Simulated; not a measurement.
# Si8Na7, LDA: a self-consistent calculation at fixed positions

Program: an electronic-structure code (development build), plane waves with its own PAW datasets. The cell is a crystal's, with a point defect. It was generated, and needn't be a real material.

## Input

Lengths are in Å, energies in eV and positions fractional. Keys for the starting density, mixing and convergence are left out.

```yaml
crystal:
  lattice:
    - [-0.308764, 6.590766, -0.035996]
    - [6.166759, -3.582051, -0.036293]
    - [-0.756684, 3.381851, -9.679041]
  atoms:
    - { symbol: Si, position: [0.357859, 0.944274, 0.81825] }
    - { symbol: Si, position: [0.226484, 0.560956, 0.697953] }
    - { symbol: Si, position: [0.648717, 0.072926, 0.194213] }
    - { symbol: Si, position: [0.774668, 0.426615, 0.309715] }
    - { symbol: Si, position: [0.134679, 0.840884, 0.639653] }
    - { symbol: Si, position: [0.951606, 0.656981, 0.856463] }
    - { symbol: Si, position: [0.852645, 0.146032, 0.355893] }
    - { symbol: Si, position: [0.041776, 0.338944, 0.141793] }
    - { symbol: Na, position: [0.667369, 0.337229, 0.644815] }
    - { symbol: Na, position: [0.977397, 0.146646, 0.864609] }
    - { symbol: Na, position: [0.292056, 0.650968, 0.367742] }
    - { symbol: Na, position: [0.013915, 0.836738, 0.139063] }
    - { symbol: Na, position: [0.449232, 0.681387, 0.957741] }
    - { symbol: Na, position: [0.712491, 0.797425, 0.536892] }
    - { symbol: Na, position: [0.529209, 0.301883, 0.046221] }
kpoints:
  mp_grid: { grid: [4, 3, 2], shift: [0.5, 0.0, 0.0] }
magnetization:
  spin_polarized: false
scf:
  occupations: { method: fermi_dirac }
  lower_state_search: "off"
hamiltonian:
  pseudopotentials: { kind: paw }
  xc: lda
basis:
  ecutwfc: 420
```

## Result

- Free energy: -15133.3212 eV per cell, -1008.8881 eV per atom (its zero depends on the PAW datasets)
- Energy extrapolated to zero smearing: -15133.2335 eV per cell
- Valence electrons: 95
- k-points at the start of the run: 12
- Spin: not polarised

Electrons near each atom are the smooth valence density's integral over a sphere (radii in Å: Si 1.40, Na 1.40). The spheres may overlap, only waves up to 11 Å⁻¹ are summed, and the values aren't ionic charges.

| Atom | Electrons |
|---|---|
| Si 1 | 3.34 |
| Si 2 | 3.26 |
| Si 3 | 3.59 |
| Si 4 | 3.38 |
| Si 5 | 3.18 |
| Si 6 | 3.49 |
| Si 7 | 3.32 |
| Si 8 | 3.59 |
| Na 9 | 8.25 |
| Na 10 | 8.25 |
| Na 11 | 8.26 |
| Na 12 | 8.24 |
| Na 13 | 8.28 |
| Na 14 | 8.28 |
| Na 15 | 8.28 |

Long-wave Fourier components of the smooth valence density, as the integral over the cell of the density times exp(-iG·r), in electrons:

| h k l | d, Å | Re | Im |
|---|---|---|---|
| 0 0 1 | 9.666 | 8.49 | 1.99 |
| 0 1 0 | 5.984 | -3.21 | 7.11 |
| 1 -1 1 | 5.792 | 5.81 | -0.99 |
| 1 -1 0 | 5.670 | -3.94 | 3.06 |
| 1 0 0 | 5.348 | -1.23 | 6.56 |
| 1 0 1 | 5.310 | -1.32 | -9.31 |
| 0 1 -1 | 5.211 | 0.17 | -8.27 |
| 0 1 1 | 4.973 | 6.74 | -6.87 |
| 0 0 2 | 4.833 | 5.65 | -3.07 |
| 1 -1 2 | 4.475 | -14.4 | 0.55 |
| 1 -1 -1 | 4.311 | 5.20 | -6.08 |
| 1 0 -1 | 4.231 | 4.43 | -5.22 |
| 1 0 2 | 4.174 | -2.81 | 6.90 |
| 0 1 -2 | 3.860 | 1.74 | 7.93 |

This state isn't known to be the ground state.
